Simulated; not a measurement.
# S8Na4As4, r2SCAN: a self-consistent calculation at fixed positions

Program: an electronic-structure code (development build), plane waves with its own PAW datasets. The cell is a known structure type with other elements put in, at an estimated volume, with no exact symmetry. It was generated, and needn't be a real material.

## Input

Lengths are in Å, energies in eV and positions fractional. Keys for the starting density, mixing and convergence are left out.

```yaml
crystal:
  lattice:
    - [4.39860446, -0.17063468, 4.38310221]
    - [-0.02925661, 11.31681685, -0.4361437]
    - [-3.74454919, -0.15023449, 4.17584837]
  atoms:
    - { symbol: S, position: [0.591153, 0.131692, 0.240833] }
    - { symbol: S, position: [0.404491, 0.621016, 0.269014] }
    - { symbol: S, position: [0.408955, 0.876018, 0.772364] }
    - { symbol: S, position: [0.601456, 0.382762, 0.728611] }
    - { symbol: Na, position: [0.514061, 0.120917, 0.732121] }
    - { symbol: Na, position: [0.493086, 0.622509, 0.776545] }
    - { symbol: Na, position: [0.48841, 0.870857, 0.277678] }
    - { symbol: Na, position: [0.504756, 0.37781, 0.225651] }
    - { symbol: S, position: [0.027475, 0.157394, 0.618383] }
    - { symbol: S, position: [0.985862, 0.662104, 0.867537] }
    - { symbol: S, position: [0.976078, 0.84089, 0.349483] }
    - { symbol: S, position: [0.019064, 0.340814, 0.14082] }
    - { symbol: As, position: [0.960114, 0.144991, 0.219946] }
    - { symbol: As, position: [0.046432, 0.637655, 0.281867] }
    - { symbol: As, position: [0.03943, 0.859106, 0.784427] }
    - { symbol: As, position: [0.972071, 0.362797, 0.727235] }
kpoints:
  mp_grid: { grid: [3, 2, 3], shift: [0.0, 0.0, 0.5] }
magnetization:
  spin_polarized: false
scf:
  occupations: { method: fermi_dirac, width: 0.0433 }
  lower_state_search: "off"
hamiltonian:
  pseudopotentials: { kind: paw }
  xc: r2scan
basis:
  ecutwfc: 500
```

## Result

- Free energy: -32670.0312 eV per cell, -2041.8770 eV per atom (its zero depends on the PAW datasets)
- Energy extrapolated to zero smearing: -32670.0312 eV per cell
- Valence electrons: 144
- k-points at the start of the run: 10
- Spin: not polarised

Electrons near each atom are the smooth valence density's integral over a sphere (radii in Å: S 1.32, Na 1.40, As 1.40). The spheres may overlap, only waves up to 11 Å⁻¹ are summed, and the values aren't ionic charges.

| Atom | Electrons |
|---|---|
| S 1 | 5.32 |
| S 2 | 5.34 |
| S 3 | 5.31 |
| S 4 | 5.28 |
| Na 5 | 8.23 |
| Na 6 | 8.23 |
| Na 7 | 8.23 |
| Na 8 | 8.23 |
| S 9 | 5.30 |
| S 10 | 5.31 |
| S 11 | 5.24 |
| S 12 | 5.33 |
| As 13 | 14.06 |
| As 14 | 13.95 |
| As 15 | 13.92 |
| As 16 | 13.86 |

Long-wave Fourier components of the smooth valence density, as the integral over the cell of the density times exp(-iG·r), in electrons:

| h k l | d, Å | Re | Im |
|---|---|---|---|
| 0 1 0 | 11.293 | -1.25 | 0.12 |
| 1 0 0 | 6.194 | 21.9 | -1.53 |
| 0 2 0 | 5.646 | -16.9 | 0.19 |
| 0 0 1 | 5.596 | 0.74 | -0.76 |
| 1 -1 0 | 5.558 | -16.7 | 1.46 |
| 1 1 0 | 5.312 | 15.8 | 0.24 |
| 0 1 -1 | 5.119 | -1.43 | 0.07 |
| 0 1 1 | 4.915 | -2.92 | 0.72 |
| 1 -2 0 | 4.289 | -16.3 | -0.46 |
| 1 0 1 | 4.261 | 0.32 | -0.06 |
| 1 -1 1 | 4.090 | 15.0 | -0.51 |
| 0 2 -1 | 4.080 | 20.3 | -1.03 |
| 1 2 0 | 4.065 | -15.2 | 0.63 |
| 1 0 -1 | 4.052 | 0.89 | 0.36 |

This state isn't known to be the ground state.
